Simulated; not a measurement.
# N3C3AsH4, r2SCAN: a self-consistent calculation at fixed positions

Program: an electronic-structure code (development build), plane waves with its own PAW datasets. The system is an isolated atom, molecule or cluster in a periodic box.

## Input

Lengths are in Å, energies in eV and positions fractional. Keys for the starting density, mixing and convergence are left out.

```yaml
crystal:
  lattice:
    - [11.382835, 0.0, 0.0]
    - [0.0, 13.298807, 0.0]
    - [0.0, 0.0, 10.46472]
  atoms:
    - { symbol: "N", position: [0.427548635, 0.500656886, 0.54543994] }
    - { symbol: "N", position: [0.444153572, 0.582933005, 0.615267692] }
    - { symbol: C, position: [0.537788092, 0.647115758, 0.579284009] }
    - { symbol: C, position: [0.599415232, 0.625070946, 0.481418928] }
    - { symbol: "N", position: [0.578780173, 0.541777731, 0.406091051] }
    - { symbol: C, position: [0.490894667, 0.481788956, 0.450912476] }
    - { symbol: As, position: [0.452477922, 0.356723844, 0.359251578] }
    - { symbol: H, position: [0.558919851, 0.717307933, 0.640748422] }
    - { symbol: H, position: [0.669724889, 0.678413133, 0.446158005] }
    - { symbol: H, position: [0.506926441, 0.282692067, 0.440431557] }
    - { symbol: H, position: [0.330275111, 0.338865395, 0.403910898] }
kpoints:
  mp_grid: { grid: [1, 1, 1], shift: [0.0, 0.0, 0.0] }
magnetization:
  spin_polarized: false
scf:
  occupations: { method: fermi_dirac, width: 0.0433 }
  lower_state_search: "off"
hamiltonian:
  pseudopotentials: { kind: paw }
  xc: r2scan
basis:
  ecutwfc: 500
```

## Result

- Free energy: -6833.3143 eV per cell, -621.2104 eV per atom (its zero depends on the PAW datasets)
- Energy extrapolated to zero smearing: -6833.3143 eV per cell
- Valence electrons: 46
- k-points at the start of the run: 1
- Spin: not polarised

Electrons near each atom are the smooth valence density's integral over a sphere (radii in Å: N 1.02, C 1.06, As 1.40, H 0.66). The spheres may overlap, only waves up to 11 Å⁻¹ are summed, and the values aren't ionic charges.

| Atom | Electrons |
|---|---|
| N 1 | 5.69 |
| N 2 | 5.35 |
| C 3 | 4.84 |
| C 4 | 4.93 |
| N 5 | 5.36 |
| C 6 | 5.05 |
| As 7 | 14.62 |
| H 8 | 0.79 |
| H 9 | 0.83 |
| H 10 | 0.75 |
| H 11 | 0.72 |

Long-wave Fourier components of the smooth valence density, as its integral over the cell times exp(-iG·r), in electrons:

| h k l | d, Å | Re | Im |
|---|---|---|---|
| 0 1 0 | 13.299 | -33.4 | -2.40 |
| 1 0 0 | 11.383 | -40.5 | -2.59 |
| 0 0 1 | 10.465 | -35.1 | -9.51 |
| 1 1 0 | 8.648 | 22.5 | 4.92 |
| 1 -1 0 | 8.648 | 36.4 | -0.69 |
| 0 1 1 | 8.224 | 14.2 | 5.51 |
| 0 1 -1 | 8.224 | 37.8 | -6.33 |
| 1 0 1 | 7.704 | 30.0 | 9.39 |
| 1 0 -1 | 7.704 | 31.5 | -7.35 |
| 1 1 1 | 6.666 | -7.22 | -3.01 |
| 1 1 -1 | 6.666 | -28.0 | 0.44 |
| 1 -1 1 | 6.666 | -39.7 | -9.67 |
| 1 -1 -1 | 6.666 | -16.6 | 7.84 |
| 0 2 0 | 6.649 | 7.81 | 0.98 |

This state isn't known to be the ground state.
